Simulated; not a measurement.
# Ba2I2F2, a composed functional: a self-consistent calculation at fixed positions

Program: an electronic-structure code (development build), plane waves with its own PAW datasets. The cell is a known structure type with other elements put in, at an estimated volume, with no exact symmetry. It was generated, and needn't be a real material.

## Input

Lengths are in Å, energies in eV and positions fractional. Keys for the starting density, mixing and convergence are left out.

```yaml
crystal:
  lattice:
    - [4.60932916, 0.04062782, -0.03826726]
    - [0.04062782, 4.61335735, -0.02507262]
    - [-0.06546679, -0.04289411, 8.10354588]
  atoms:
    - { symbol: Ba, position: [0.228622, 0.263904, 0.173932] }
    - { symbol: Ba, position: [0.713708, 0.715262, 0.832227] }
    - { symbol: I, position: [0.265705, 0.257028, 0.663412] }
    - { symbol: I, position: [0.7774, 0.788675, 0.344073] }
    - { symbol: F, position: [0.728436, 0.247078, 9.0e-05] }
    - { symbol: F, position: [0.253764, 0.779756, 0.016123] }
kpoints:
  mp_grid: { grid: [4, 4, 3], shift: [0.0, 0.5, 0.0] }
magnetization:
  spin_polarized: false
scf:
  occupations: { method: fermi_dirac }
  lower_state_search: "off"
hamiltonian:
  pseudopotentials: { kind: paw }
  xc: { exchange: { rpw86: 0.11, b88: 0.89 }, correlation: lyp }
basis:
  ecutwfc: 420
```

## Result

- Free energy: -28646.5662 eV per cell, -4774.4277 eV per atom (its zero depends on the PAW datasets)
- Energy extrapolated to zero smearing: -28646.5662 eV per cell
- Valence electrons: 68
- k-points at the start of the run: 24
- Spin: not polarised

Electrons near each atom are the smooth valence density's integral over a sphere (radii in Å: Ba 1.40, I 1.40, F 0.96). The spheres may overlap, only waves up to 11 Å⁻¹ are summed, and the values aren't ionic charges.

| Atom | Electrons |
|---|---|
| Ba 1 | 7.35 |
| Ba 2 | 7.35 |
| I 3 | 15.20 |
| I 4 | 15.19 |
| F 5 | 6.71 |
| F 6 | 6.71 |

Long-wave Fourier components of the smooth valence density, as the integral over the cell of the density times exp(-iG·r), in electrons:

| h k l | d, Å | Re | Im |
|---|---|---|---|
| 0 0 1 | 8.102 | 4.65 | -0.47 |
| 0 1 0 | 4.613 | 2.15 | -0.61 |
| 1 0 0 | 4.608 | -0.60 | -0.29 |
| 0 0 2 | 4.051 | -4.03 | -0.54 |
| 1 0 -1 | 4.034 | -13.2 | 4.18 |
| 0 1 -1 | 4.027 | -13.3 | 3.37 |
| 0 1 1 | 3.991 | 11.6 | -3.99 |
| 1 0 1 | 3.978 | 9.51 | -4.79 |
| 1 1 0 | 3.289 | -17.1 | 3.76 |
| 1 -1 0 | 3.232 | 17.9 | -0.54 |
| 1 1 -1 | 3.068 | 15.0 | -3.14 |
| 1 0 -2 | 3.067 | 24.6 | -0.25 |
| 0 1 -2 | 3.060 | 24.2 | -1.04 |
| 0 1 2 | 3.028 | -22.0 | 3.13 |

This state isn't known to be the ground state.
